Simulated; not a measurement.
# Pb2Ag2Br2O, a composed functional: a self-consistent calculation at fixed positions

Program: an electronic-structure code (development build), plane waves with its own PAW datasets. The cell is a crystal's, with a point defect. It was generated, and needn't be a real material.

## Input

Lengths are in Å, energies in eV and positions fractional. Keys for the starting density, mixing and convergence are left out.

```yaml
crystal:
  lattice:
    - [3.986631, 0.048488, -0.000707]
    - [0.048488, 3.858372, 0.020441]
    - [-0.001966, 0.056842, 11.00131]
  atoms:
    - { symbol: Pb, position: [0.230821, 0.191728, 0.894333] }
    - { symbol: Pb, position: [0.73149, 0.765733, 0.09435] }
    - { symbol: Ag, position: [0.27282, 0.209213, 0.331092] }
    - { symbol: Ag, position: [0.775498, 0.800942, 0.645122] }
    - { symbol: Br, position: [0.222761, 0.238294, 0.595638] }
    - { symbol: Br, position: [0.706809, 0.755822, 0.399624] }
    - { symbol: O, position: [0.772834, 0.286143, 0.00355] }
kpoints:
  mp_grid: { grid: [5, 5, 2], shift: [0.5, 0.5, 0.0] }
magnetization:
  spin_polarized: false
scf:
  occupations: { method: fermi_dirac }
  lower_state_search: "off"
hamiltonian:
  pseudopotentials: { kind: paw }
  xc: { exchange: { rpw86: 0.42, b88: 0.58 }, correlation: vwn5 }
basis:
  ecutwfc: 420
```

## Result

- Free energy: -45745.1138 eV per cell, -6535.0163 eV per atom (its zero depends on the PAW datasets)
- Energy extrapolated to zero smearing: -45745.0917 eV per cell
- Valence electrons: 86
- k-points at the start of the run: 26
- Spin: not polarised

Electrons near each atom are the smooth valence density's integral over a sphere (radii in Å: Pb 1.40, Ag 1.40, Br 1.40, O 0.95). The spheres may overlap, only waves up to 11 Å⁻¹ are summed, and the values aren't ionic charges.

| Atom | Electrons |
|---|---|
| Pb 1 | 11.99 |
| Pb 2 | 12.09 |
| Ag 3 | 17.94 |
| Ag 4 | 17.99 |
| Br 5 | 6.20 |
| Br 6 | 6.20 |
| O 7 | 5.73 |

Long-wave Fourier components of the smooth valence density, as its integral over the cell times exp(-iG·r), in electrons:

| h k l | d, Å | Re | Im |
|---|---|---|---|
| 0 0 1 | 11.001 | -3.67 | -1.05 |
| 0 0 2 | 5.500 | 3.20 | -1.59 |
| 1 0 0 | 3.986 | 0.58 | 4.84 |
| 0 1 0 | 3.857 | 11.9 | -4.51 |
| 1 0 -1 | 3.748 | 9.07 | -2.20 |
| 1 0 1 | 3.747 | -7.91 | 9.56 |
| 0 0 3 | 3.667 | 29.0 | 5.43 |
| 0 1 1 | 3.652 | -11.0 | -3.59 |
| 0 1 -1 | 3.628 | 5.52 | -7.37 |
| 1 0 -2 | 3.228 | -32.4 | 12.5 |
| 1 0 2 | 3.227 | 34.2 | 5.85 |
| 0 1 2 | 3.174 | 28.5 | 0.71 |
| 0 1 -2 | 3.143 | -33.8 | -0.71 |
| 1 1 0 | 2.807 | -36.6 | -1.90 |

This state isn't known to be the ground state.
